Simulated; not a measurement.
# Al2B2Mg, a composed functional: a self-consistent calculation at fixed positions

Program: an electronic-structure code (development build), plane waves with its own PAW datasets. The cell is a known structure type with other elements put in, then strained and with its atoms displaced. It was generated, and needn't be a real material.

## Input

Lengths are in Å, energies in eV and positions fractional. Keys for the starting density, mixing and convergence are left out.

```yaml
crystal:
  lattice:
    - [3.414682, 0.077526, 0.053273]
    - [-1.640201, 2.915218, -0.02078]
    - [0.091764, 0.011648, 5.578552]
  atoms:
    - { symbol: Al, position: [0.278808, 0.600352, 0.388615] }
    - { symbol: Al, position: [0.685912, 0.347858, 0.631601] }
    - { symbol: B, position: [0.336227, 0.661844, 0.75673] }
    - { symbol: B, position: [0.604075, 0.300364, 0.254483] }
    - { symbol: Mg, position: [0.042739, 0.016363, 0.001065] }
kpoints:
  mp_grid: { grid: [4, 5, 2], shift: [0, 0, 0] }
magnetization:
  spin_polarized: false
scf:
  occupations: { method: fermi_dirac }
hamiltonian:
  pseudopotentials: { kind: paw }
  xc: { exchange: pbesol, correlation: pbesol, exx: { coeff: 0.389 } }
basis:
  ecutwfc: 420
```

## Result

The hybrid ran on the mesh above. Its free energy and density were then corrected to a 6×6×3 mesh, by adding the change that a PBEsol run showed between the two meshes.

- Free energy: -3285.8427 eV per cell, -657.1685 eV per atom (its zero depends on the PAW datasets)
- Valence electrons: 22
- k-points at the start of the run: 22
- Spin: not polarised

Electrons near each atom are the smooth valence density's integral over a sphere (radii in Å: Al 1.40, B 1.15, Mg 1.40). The spheres may overlap, only waves up to 11 Å⁻¹ are summed, and the values aren't ionic charges.

| Atom | Electrons |
|---|---|
| Al 1 | 3.14 |
| Al 2 | 3.12 |
| B 3 | 3.10 |
| B 4 | 3.03 |
| Mg 5 | 9.37 |

Long-wave Fourier components of the smooth valence density, as its integral over the cell times exp(-iG·r), in electrons:

| h k l | d, Å | Re | Im |
|---|---|---|---|
| 0 0 1 | 5.576 | 6.08 | 0.13 |
| 1 0 0 | 3.013 | 4.59 | -2.36 |
| 0 1 0 | 2.952 | 5.05 | -1.00 |
| 1 -1 0 | 2.897 | 5.41 | -1.21 |
| 0 0 2 | 2.788 | 4.31 | 0.08 |
| 1 0 1 | 2.684 | 8.02 | -1.59 |
| 1 0 -1 | 2.619 | 5.21 | -2.06 |
| 0 1 1 | 2.612 | 5.10 | -0.86 |
| 0 1 -1 | 2.606 | 8.78 | -0.31 |
| 1 -1 1 | 2.598 | 4.95 | -1.30 |
| 1 -1 -1 | 2.544 | 8.38 | -0.79 |
| 1 0 2 | 2.077 | 6.11 | -1.50 |
| 1 -1 2 | 2.035 | 6.26 | -1.06 |
| 0 1 2 | 2.030 | 6.37 | -0.65 |

This state isn't known to be the ground state.
